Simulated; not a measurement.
# S2TlCo2, a composed functional: a self-consistent calculation at fixed positions

Program: an electronic-structure code (development build), plane waves with its own PAW datasets. The cell is strained, with displaced atoms. It was generated, and needn't be a real material.

## Input

Lengths are in Å, energies in eV and positions fractional. Keys for the starting density, mixing and convergence are left out.

```yaml
crystal:
  lattice:
    - [0.066184, 3.811625, 0.01558]
    - [3.498826, 0.066184, -0.007023]
    - [1.794666, 1.911926, -6.085281]
  atoms:
    - { symbol: S, position: [0.346794, 0.354808, 0.285559] }
    - { symbol: S, position: [0.685388, 0.695288, 0.684799] }
    - { symbol: Tl, position: [0.995581, 0.979188, 0.016829] }
    - { symbol: Co, position: [0.740895, 0.260424, 0.502596], spin: 3.0 }
    - { symbol: Co, position: [0.25013, 0.744839, 0.50809], spin: 3.0 }
kpoints:
  mp_grid: { grid: [5, 5, 3], shift: [0, 0, 0] }
magnetization:
  spin_polarized: true
scf:
  occupations: { method: fermi_dirac }
hamiltonian:
  pseudopotentials: { kind: paw }
  xc: { exchange: pbe, correlation: pbe, exx: { coeff: 0.225 } }
basis:
  ecutwfc: 420
```

## Result

- Free energy: -23499.7330 eV per cell, -4699.9466 eV per atom (its zero depends on the PAW datasets)
- Energy extrapolated to zero smearing: -23499.7317 eV per cell
- Valence electrons: 59
- k-points at the start of the run: 38
- Spin: collinear
- Total spin moment of the cell: about 5.0 μB

Electrons near each atom are the smooth valence density's integral over a sphere (radii in Å: S 1.32, Tl 1.40, Co 1.39). The spheres may overlap, only waves up to 11 Å⁻¹ are summed, and the values aren't ionic charges. The spin moments are the program's own, from other spheres that don't overlap.

| Atom | Electrons | Spin moment, μB |
|---|---|---|
| S 1 | 5.69 | 0.17 |
| S 2 | 6.04 | 0.19 |
| Tl 3 | 11.21 | 0.03 |
| Co 4 | 17.41 | 2.05 |
| Co 5 | 17.27 | 2.15 |

Long-wave Fourier components of the smooth valence density, as the integral over the cell of the density times exp(-iG·r), in electrons:

| h k l | d, Å | Re | Im |
|---|---|---|---|
| 0 0 1 | 6.089 | -23.4 | -0.41 |
| 1 0 0 | 3.645 | 4.06 | 0.55 |
| 1 0 1 | 3.627 | 4.73 | -0.60 |
| 0 1 1 | 3.365 | 4.28 | 0.46 |
| 0 1 0 | 3.357 | 3.38 | 1.45 |
| 0 0 2 | 3.045 | 27.8 | -3.98 |
| 1 0 -1 | 2.790 | 11.1 | -0.03 |
| 1 0 2 | 2.766 | 8.85 | -0.72 |
| 0 1 2 | 2.655 | 9.38 | -0.34 |
| 0 1 -1 | 2.644 | 11.2 | 0.40 |
| 1 1 1 | 2.624 | -13.5 | 0.17 |
| 1 -1 0 | 2.531 | -13.4 | -1.41 |
| 1 1 0 | 2.412 | 25.7 | 1.52 |
| 1 1 2 | 2.408 | 27.2 | -1.47 |

This state isn't known to be the ground state. A hybrid can settle in a wrong state on a partly filled d or f shell, so these values are doubtful.
